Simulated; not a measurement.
# Sn8Pd2, r2SCAN: a self-consistent calculation at fixed positions

Program: an electronic-structure code (development build), plane waves with its own PAW datasets. The cell matches entry 1536196 of the Crystallography Open Database, at 1.012 times its volume per atom.

## Input

Lengths are in Å, energies in eV and positions fractional. Keys for the starting density, mixing and convergence are left out.

```yaml
crystal:
  lattice:
    - [3.2342545, 5.74641626, 0.0]
    - [3.2342545, -5.74641626, 0.0]
    - [0.0, 0.0, -6.41518802]
  atoms:
    - { symbol: Sn, position: [0.45454, 0.20792, 0.9199] }
    - { symbol: Sn, position: [0.04546, 0.29208, 0.9199] }
    - { symbol: Sn, position: [0.70792, 0.95454, 0.5801] }
    - { symbol: Sn, position: [0.79208, 0.54546, 0.5801] }
    - { symbol: Sn, position: [0.54546, 0.79208, 0.0801] }
    - { symbol: Sn, position: [0.95454, 0.70792, 0.0801] }
    - { symbol: Sn, position: [0.29208, 0.04546, 0.4199] }
    - { symbol: Sn, position: [0.20792, 0.45454, 0.4199] }
    - { symbol: Pd, position: [0.25, 0.75, 0.75] }
    - { symbol: Pd, position: [0.75, 0.25, 0.25] }
kpoints:
  mp_grid: { grid: [3, 3, 3], shift: [0.0, 0.0, 0.0] }
magnetization:
  spin_polarized: false
scf:
  occupations: { method: fermi_dirac }
  lower_state_search: "off"
hamiltonian:
  pseudopotentials: { kind: paw }
  xc: r2scan
basis:
  ecutwfc: 500
```

## Result

- Free energy: -62282.1176 eV per cell, -6228.2118 eV per atom (its zero depends on the PAW datasets)
- Energy extrapolated to zero smearing: -62282.0512 eV per cell
- Valence electrons: 148
- k-points at the start of the run: 8
- Spin: not polarised

Electrons near each atom are the smooth valence density's integral over a sphere (radii in Å: Sn 1.40, Pd 1.40). The spheres may overlap, only waves up to 11 Å⁻¹ are summed, and the values aren't ionic charges.

| Atom | Electrons |
|---|---|
| Sn 1 | 12.21 |
| Sn 2 | 12.21 |
| Sn 3 | 12.21 |
| Sn 4 | 12.21 |
| Sn 5 | 12.21 |
| Sn 6 | 12.21 |
| Sn 7 | 12.21 |
| Sn 8 | 12.21 |
| Pd 9 | 17.44 |
| Pd 10 | 17.44 |

Long-wave Fourier components of the smooth valence density, as its integral over the cell times exp(-iG·r), in electrons:

| h k l | d, Å | Re | Im |
|---|---|---|---|
| 1 -1 0 | 5.746 | -29.7 | 0.00 |
| 0 1 1 | 4.234 | -15.1 | 0.00 |
| 0 1 -1 | 4.234 | 15.1 | 0.00 |
| 1 0 1 | 4.234 | 15.1 | 0.00 |
| 1 0 -1 | 4.234 | -15.1 | 0.00 |
| 1 1 0 | 3.234 | -11.4 | 0.00 |
| 0 0 2 | 3.208 | 12.2 | 0.00 |
| 1 -2 1 | 2.932 | -33.9 | 0.00 |
| 1 -2 -1 | 2.932 | 33.9 | 0.00 |
| 2 -1 1 | 2.932 | -33.9 | 0.00 |
| 2 -1 -1 | 2.932 | 33.9 | 0.00 |
| 2 -2 0 | 2.873 | -40.1 | 0.00 |
| 2 0 0 | 2.818 | -22.9 | 0.00 |
| 0 2 0 | 2.818 | -22.9 | 0.00 |

This state isn't known to be the ground state.
